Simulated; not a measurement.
# Bi4Pd6S4, r2SCAN: a self-consistent calculation at fixed positions

Program: an electronic-structure code (development build), plane waves with its own PAW datasets. The cell is a known structure type with other elements put in, then strained and with its atoms displaced. It was generated, and needn't be a real material.

## Input

Lengths are in Å, energies in eV and positions fractional. Keys for the starting density, mixing and convergence are left out.

```yaml
crystal:
  lattice:
    - [-4.21416, 4.170982, 4.193595]
    - [4.181828, -4.190604, 4.180886]
    - [4.204961, 4.181405, -4.213217]
  atoms:
    - { symbol: Bi, position: [0.496172, 0.997963, 0.483543] }
    - { symbol: Bi, position: [0.018368, 0.010665, 0.017262] }
    - { symbol: Bi, position: [0.999579, 0.476962, 0.495645] }
    - { symbol: Bi, position: [0.500593, 0.511215, 0.003159] }
    - { symbol: Pd, position: [0.248152, 0.530041, 0.286335] }
    - { symbol: Pd, position: [0.744639, 0.954215, 0.209577] }
    - { symbol: Pd, position: [0.2941, 0.255657, 0.544545] }
    - { symbol: Pd, position: [0.213058, 0.75788, 0.961814] }
    - { symbol: Pd, position: [0.528796, 0.274749, 0.244768] }
    - { symbol: Pd, position: [0.969546, 0.221166, 0.758339] }
    - { symbol: S, position: [0.942162, 0.489636, 0.001449] }
    - { symbol: S, position: [0.998632, 0.946475, 0.496564] }
    - { symbol: S, position: [0.549991, 0.552107, 0.554455] }
    - { symbol: S, position: [0.498988, 0.004165, 0.949867] }
kpoints:
  mp_grid: { grid: [3, 3, 3], shift: [0.5, 0.5, 0.0] }
magnetization:
  spin_polarized: false
scf:
  occupations: { method: fermi_dirac, width: 0.0307 }
  lower_state_search: "off"
hamiltonian:
  pseudopotentials: { kind: paw }
  xc: r2scan
basis:
  ecutwfc: 500
```

## Result

- Free energy: -95187.1856 eV per cell, -6799.0847 eV per atom (its zero depends on the PAW datasets)
- Energy extrapolated to zero smearing: -95187.1798 eV per cell
- Valence electrons: 192
- k-points at the start of the run: 14
- Spin: not polarised

Electrons near each atom are the smooth valence density's integral over a sphere (radii in Å: Bi 1.40, Pd 1.40, S 1.32). The spheres may overlap, only waves up to 11 Å⁻¹ are summed, and the values aren't ionic charges.

| Atom | Electrons |
|---|---|
| Bi 1 | 12.75 |
| Bi 2 | 12.78 |
| Bi 3 | 12.77 |
| Bi 4 | 12.78 |
| Pd 5 | 17.51 |
| Pd 6 | 17.53 |
| Pd 7 | 17.52 |
| Pd 8 | 17.47 |
| Pd 9 | 17.49 |
| Pd 10 | 17.47 |
| S 11 | 5.46 |
| S 12 | 5.45 |
| S 13 | 5.49 |
| S 14 | 5.53 |

Long-wave Fourier components of the smooth valence density, as the integral over the cell of the density times exp(-iG·r), in electrons:

| h k l | d, Å | Re | Im |
|---|---|---|---|
| 1 0 -1 | 5.949 | 0.09 | -21.3 |
| 0 1 -1 | 5.928 | 0.89 | 24.3 |
| 1 -1 0 | 5.925 | 0.48 | 21.5 |
| 0 0 1 | 5.912 | 1.95 | -22.9 |
| 0 1 0 | 5.903 | 0.38 | -22.7 |
| 1 0 0 | 5.900 | -1.23 | -23.3 |
| 1 -1 -1 | 4.193 | 1.11 | -1.38 |
| 1 1 -1 | 4.187 | 0.54 | -4.94 |
| 1 -1 1 | 4.176 | 1.77 | -1.04 |
| 1 1 -2 | 3.431 | -8.98 | -29.9 |
| 1 0 -2 | 3.430 | -10.4 | -28.0 |
| 2 -1 -1 | 3.429 | -11.2 | 27.5 |
| 2 0 -1 | 3.423 | 10.1 | -29.2 |
| 0 1 -2 | 3.421 | 11.2 | 27.6 |

This state isn't known to be the ground state.
